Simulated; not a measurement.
# Pb3Cu2Zr2, PBE: a self-consistent calculation at fixed positions

Program: an electronic-structure code (development build), plane waves with its own PAW datasets. The cell is a crystal's, with a point defect. It was generated, and needn't be a real material.

## Input

Lengths are in Å, energies in eV and positions fractional. Keys for the starting density, mixing and convergence are left out.

```yaml
crystal:
  lattice:
    - [-3.729339, -0.059802, 3.733169]
    - [3.794496, 0.041827, 3.798325]
    - [0.101629, 7.372412, -0.017975]
  atoms:
    - { symbol: Pb, position: [0.998559, 0.51041, 0.744431] }
    - { symbol: Pb, position: [0.499602, 0.977981, 0.26424] }
    - { symbol: Cu, position: [0.978135, 0.012483, 0.527093] }
    - { symbol: Cu, position: [0.499567, 0.487151, 0.999069] }
    - { symbol: Zr, position: [0.975785, 0.519118, 0.24741] }
    - { symbol: Zr, position: [0.508735, 0.014487, 0.746433] }
    - { symbol: Pb, position: [0.959461, 0.982596, 0.996852] }
kpoints:
  mp_grid: { grid: [4, 4, 3], shift: [0.5, 0.0, 0.5] }
magnetization:
  spin_polarized: false
scf:
  occupations: { method: fermi_dirac }
  lower_state_search: "off"
hamiltonian:
  pseudopotentials: { kind: paw }
  xc: pbe
basis:
  ecutwfc: 420
```

## Result

- Free energy: -57333.0852 eV per cell, -8190.4407 eV per atom (its zero depends on the PAW datasets)
- Energy extrapolated to zero smearing: -57332.9719 eV per cell
- Valence electrons: 104
- k-points at the start of the run: 24
- Spin: not polarised

Electrons near each atom are the smooth valence density's integral over a sphere (radii in Å: Pb 1.40, Cu 1.40, Zr 1.40). The spheres may overlap, only waves up to 11 Å⁻¹ are summed, and the values aren't ionic charges.

| Atom | Electrons |
|---|---|
| Pb 1 | 11.95 |
| Pb 2 | 11.93 |
| Cu 3 | 18.16 |
| Cu 4 | 18.12 |
| Zr 5 | 9.69 |
| Zr 6 | 9.72 |
| Pb 7 | 12.10 |

Long-wave Fourier components of the smooth valence density, as its integral over the cell times exp(-iG·r), in electrons:

| h k l | d, Å | Re | Im |
|---|---|---|---|
| 0 0 1 | 7.370 | 11.1 | 3.46 |
| 0 1 0 | 5.368 | 11.1 | 1.02 |
| 1 0 0 | 5.276 | 10.5 | 7.13 |
| 0 1 1 | 4.372 | -20.9 | -0.01 |
| 1 0 -1 | 4.337 | -22.3 | -6.59 |
| 0 1 -1 | 4.307 | -26.3 | 1.87 |
| 1 0 1 | 4.244 | -21.8 | 7.10 |
| 1 1 0 | 3.765 | 7.71 | 5.65 |
| 1 -1 0 | 3.760 | 8.10 | 1.81 |
| 0 0 2 | 3.685 | 7.66 | -4.36 |
| 1 -1 -1 | 3.387 | 10.3 | -5.78 |
| 1 1 -1 | 3.360 | 12.0 | 0.65 |
| 1 1 1 | 3.346 | 5.92 | 6.22 |
| 1 -1 1 | 3.313 | 9.20 | -0.91 |

This state isn't known to be the ground state.
